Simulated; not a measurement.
# SeS7RbMo5, PBE: a self-consistent calculation at fixed positions

Program: an electronic-structure code (development build), plane waves with its own PAW datasets. The cell is a crystal's, with a point defect. It was generated, and needn't be a real material.

## Input

Lengths are in Å, energies in eV and positions fractional. Keys for the starting density, mixing and convergence are left out.

```yaml
crystal:
  lattice:
    - [-0.002321, 3.542534, -0.079475]
    - [9.41821, -1.777262, 0.064186]
    - [2.30226, 0.191202, -8.857084]
  atoms:
    - { symbol: Se, position: [0.233587, 0.480374, 0.853771] }
    - { symbol: S, position: [0.746901, 0.53168, 0.15351] }
    - { symbol: Rb, position: [0.508757, 0.004745, 0.504101] }
    - { symbol: S, position: [0.16751, 0.329915, 0.519444] }
    - { symbol: S, position: [0.814472, 0.671985, 0.489962] }
    - { symbol: S, position: [0.100703, 0.168218, 0.174544] }
    - { symbol: S, position: [0.921791, 0.825938, 0.834986] }
    - { symbol: S, position: [0.570961, 0.15069, 0.841282] }
    - { symbol: S, position: [0.405181, 0.845808, 0.162694] }
    - { symbol: Mo, position: [0.260706, 0.574554, 0.352018] }
    - { symbol: Mo, position: [0.717418, 0.409211, 0.664854] }
    - { symbol: Mo, position: [0.355237, 0.679348, 0.983599] }
    - { symbol: Mo, position: [0.662011, 0.312637, 0.02283] }
    - { symbol: Mo, position: [0.996605, 0.007984, 0.993259] }
kpoints:
  mp_grid: { grid: [5, 2, 2], shift: [0.0, 0.0, 0.0] }
magnetization:
  spin_polarized: false
scf:
  occupations: { method: fermi_dirac }
  lower_state_search: "off"
hamiltonian:
  pseudopotentials: { kind: paw }
  xc: pbe
basis:
  ecutwfc: 420
```

## Result

- Free energy: -39837.8338 eV per cell, -2845.5596 eV per atom (its zero depends on the PAW datasets)
- Energy extrapolated to zero smearing: -39837.6339 eV per cell
- Valence electrons: 137
- k-points at the start of the run: 12
- Spin: not polarised

Electrons near each atom are the smooth valence density's integral over a sphere (radii in Å: Se 1.40, S 1.32, Rb 1.40, Mo 1.40). The spheres may overlap, only waves up to 11 Å⁻¹ are summed, and the values aren't ionic charges.

| Atom | Electrons |
|---|---|
| Se 1 | 15.32 |
| S 2 | 5.45 |
| Rb 3 | 7.44 |
| S 4 | 5.46 |
| S 5 | 5.34 |
| S 6 | 5.44 |
| S 7 | 5.45 |
| S 8 | 5.50 |
| S 9 | 5.35 |
| Mo 10 | 12.49 |
| Mo 11 | 12.56 |
| Mo 12 | 12.67 |
| Mo 13 | 12.61 |
| Mo 14 | 12.55 |

Long-wave Fourier components of the smooth valence density, as its integral over the cell times exp(-iG·r), in electrons:

| h k l | d, Å | Re | Im |
|---|---|---|---|
| 0 1 0 | 9.120 | -26.2 | -2.89 |
| 0 0 1 | 8.857 | 28.7 | 8.66 |
| 0 1 1 | 7.332 | 15.4 | -7.98 |
| 0 1 -1 | 5.685 | -4.12 | 6.12 |
| 0 2 0 | 4.560 | 17.6 | 0.43 |
| 0 2 1 | 4.541 | -21.6 | 6.46 |
| 0 1 2 | 4.442 | -1.37 | -7.86 |
| 0 0 2 | 4.428 | 23.5 | 9.32 |
| 0 2 -1 | 3.696 | 11.3 | -6.57 |
| 0 2 2 | 3.666 | 9.66 | 7.43 |
| 0 1 -2 | 3.643 | 21.9 | 9.48 |
| 1 -1 0 | 3.483 | -7.31 | 9.40 |
| 1 0 0 | 3.467 | -4.50 | -8.32 |
| 1 0 1 | 3.333 | -3.09 | -4.05 |

This state isn't known to be the ground state.
